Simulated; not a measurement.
# Tb2O4, r2SCAN +U: a self-consistent calculation at fixed positions

Program: an electronic-structure code (development build), plane waves with its own PAW datasets. The cell is a known structure type with other elements put in, at an estimated volume. It was generated, and needn't be a real material.

## Input

Lengths are in Å, energies in eV and positions fractional. Keys for the starting density, mixing and convergence are left out.

```yaml
crystal:
  lattice:
    - [2.53328817, 2.53328817, 0.0]
    - [-2.53328817, 2.53328817, 0.0]
    - [0.0, 0.0, 5.06657633]
  atoms:
    - { symbol: Tb, position: [0.0, 0.0, 0.0], spin: -0.13 }
    - { symbol: Tb, position: [0.5, 0.5, 0.5], spin: 0.13 }
    - { symbol: O, position: [0.5, 0.0, 0.25] }
    - { symbol: O, position: [0.0, 0.5, 0.75] }
    - { symbol: O, position: [0.5, 0.0, 0.75] }
    - { symbol: O, position: [0.0, 0.5, 0.25] }
kpoints:
  mp_grid: { grid: [5, 5, 4], shift: [0.0, 0.0, 0.0] }
magnetization:
  spin_polarized: true
scf:
  occupations: { method: fermi_dirac }
hamiltonian:
  pseudopotentials: { kind: paw }
  xc: r2scan
  hubbard:
    projectors: all-electron-ortho-atomic
    sites: [{ species: Tb, l: f, u_eff: 2.84 }]
basis:
  ecutwfc: 500
```

## Result

- Free energy: -22195.8636 eV per cell, -3699.3106 eV per atom (its zero depends on the PAW datasets)
- Energy extrapolated to zero smearing: -22195.8633 eV per cell
- Valence electrons: 62
- k-points at the start of the run: 18
- Spin: collinear
- Total spin moment of the cell: about 0.0 μB

Electrons near each atom are the smooth valence density's integral over a sphere (radii in Å: Tb 1.40, O 0.95). The spheres may overlap, only waves up to 11 Å⁻¹ are summed, and the values aren't ionic charges. The spin moments are the program's own, from other spheres that don't overlap.

| Atom | Electrons | Spin moment, μB |
|---|---|---|
| Tb 1 | 17.08 | -6.53 |
| Tb 2 | 17.08 | 6.53 |
| O 3 | 5.86 | 0.00 |
| O 4 | 5.86 | 0.00 |
| O 5 | 5.86 | 0.00 |
| O 6 | 5.86 | 0.00 |

Long-wave Fourier components of the smooth valence density, as its integral over the cell times exp(-iG·r), in electrons:

| h k l | d, Å | Re | Im |
|---|---|---|---|
| 0 1 1 | 2.925 | 22.3 | 0.00 |
| 0 1 -1 | 2.925 | 22.3 | 0.00 |
| 1 0 1 | 2.925 | 22.3 | 0.00 |
| 1 0 -1 | 2.925 | 22.3 | 0.00 |
| 1 1 0 | 2.533 | 3.36 | 0.00 |
| 1 -1 0 | 2.533 | 3.36 | 0.00 |
| 0 0 2 | 2.533 | 3.36 | 0.00 |
| 0 2 0 | 1.791 | 22.9 | 0.00 |
| 2 0 0 | 1.791 | 22.9 | 0.00 |
| 1 1 2 | 1.791 | 22.9 | 0.00 |
| 1 1 -2 | 1.791 | 22.9 | 0.00 |
| 1 -1 2 | 1.791 | 22.9 | 0.00 |
| 1 -1 -2 | 1.791 | 22.9 | 0.00 |
| 1 2 1 | 1.528 | 9.23 | 0.00 |

This state isn't known to be the ground state. An open f shell has many self-consistent states, and a run often ends in a higher one.
